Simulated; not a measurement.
# La2Mg4, PBE: a self-consistent calculation at fixed positions

Program: an electronic-structure code (development build), plane waves with its own PAW datasets. The cell is a known structure type with other elements put in, then strained and with its atoms displaced. It was generated, and needn't be a real material.

## Input

Lengths are in Å, energies in eV and positions fractional. Keys for the starting density, mixing and convergence are left out.

```yaml
crystal:
  lattice:
    - [0.03874, 4.41338, 4.32728]
    - [4.232379, 0.148084, 4.217937]
    - [4.31867, 4.390328, 0.061793]
  atoms:
    - { symbol: La, position: [0.994649, 0.970828, 0.010996] }
    - { symbol: La, position: [0.290945, 0.269466, 0.170635] }
    - { symbol: Mg, position: [0.640245, 0.63662, 0.648556] }
    - { symbol: Mg, position: [0.146683, 0.613202, 0.641726] }
    - { symbol: Mg, position: [0.66611, 0.636927, 0.091368] }
    - { symbol: Mg, position: [0.596344, 0.121787, 0.628686] }
kpoints:
  mp_grid: { grid: [4, 4, 4], shift: [0.5, 0.0, 0.0] }
magnetization:
  spin_polarized: false
scf:
  occupations: { method: fermi_dirac }
  lower_state_search: "off"
hamiltonian:
  pseudopotentials: { kind: paw }
  xc: pbe
basis:
  ecutwfc: 420
```

## Result

- Free energy: -20195.3225 eV per cell, -3365.8871 eV per atom (its zero depends on the PAW datasets)
- Energy extrapolated to zero smearing: -20195.2359 eV per cell
- Valence electrons: 62
- k-points at the start of the run: 32
- Spin: not polarised

Electrons near each atom are the smooth valence density's integral over a sphere (radii in Å: La 1.40, Mg 1.40). The spheres may overlap, only waves up to 11 Å⁻¹ are summed, and the values aren't ionic charges.

| Atom | Electrons |
|---|---|
| La 1 | 8.26 |
| La 2 | 8.28 |
| Mg 3 | 9.03 |
| Mg 4 | 9.02 |
| Mg 5 | 9.04 |
| Mg 6 | 9.03 |

Long-wave Fourier components of the smooth valence density, as its integral over the cell times exp(-iG·r), in electrons:

| h k l | d, Å | Re | Im |
|---|---|---|---|
| 1 1 1 | 5.029 | -4.61 | -5.04 |
| 1 0 0 | 4.971 | -6.23 | 5.28 |
| 0 0 1 | 4.935 | 1.61 | 8.23 |
| 0 1 0 | 4.804 | -5.31 | 6.80 |
| 1 0 1 | 4.324 | 1.87 | -1.71 |
| 0 1 1 | 4.255 | -2.74 | -1.50 |
| 1 1 0 | 4.239 | -4.90 | 4.16 |
| 2 1 1 | 3.090 | 8.11 | 5.04 |
| 1 1 2 | 3.078 | 7.84 | 4.41 |
| 1 0 -1 | 3.021 | 7.42 | 2.93 |
| 1 -1 0 | 2.989 | 7.83 | -2.18 |
| 1 2 1 | 2.985 | 8.08 | 0.49 |
| 0 1 -1 | 2.968 | 6.98 | 2.23 |
| 2 1 2 | 2.647 | 6.01 | -17.8 |

This state isn't known to be the ground state.
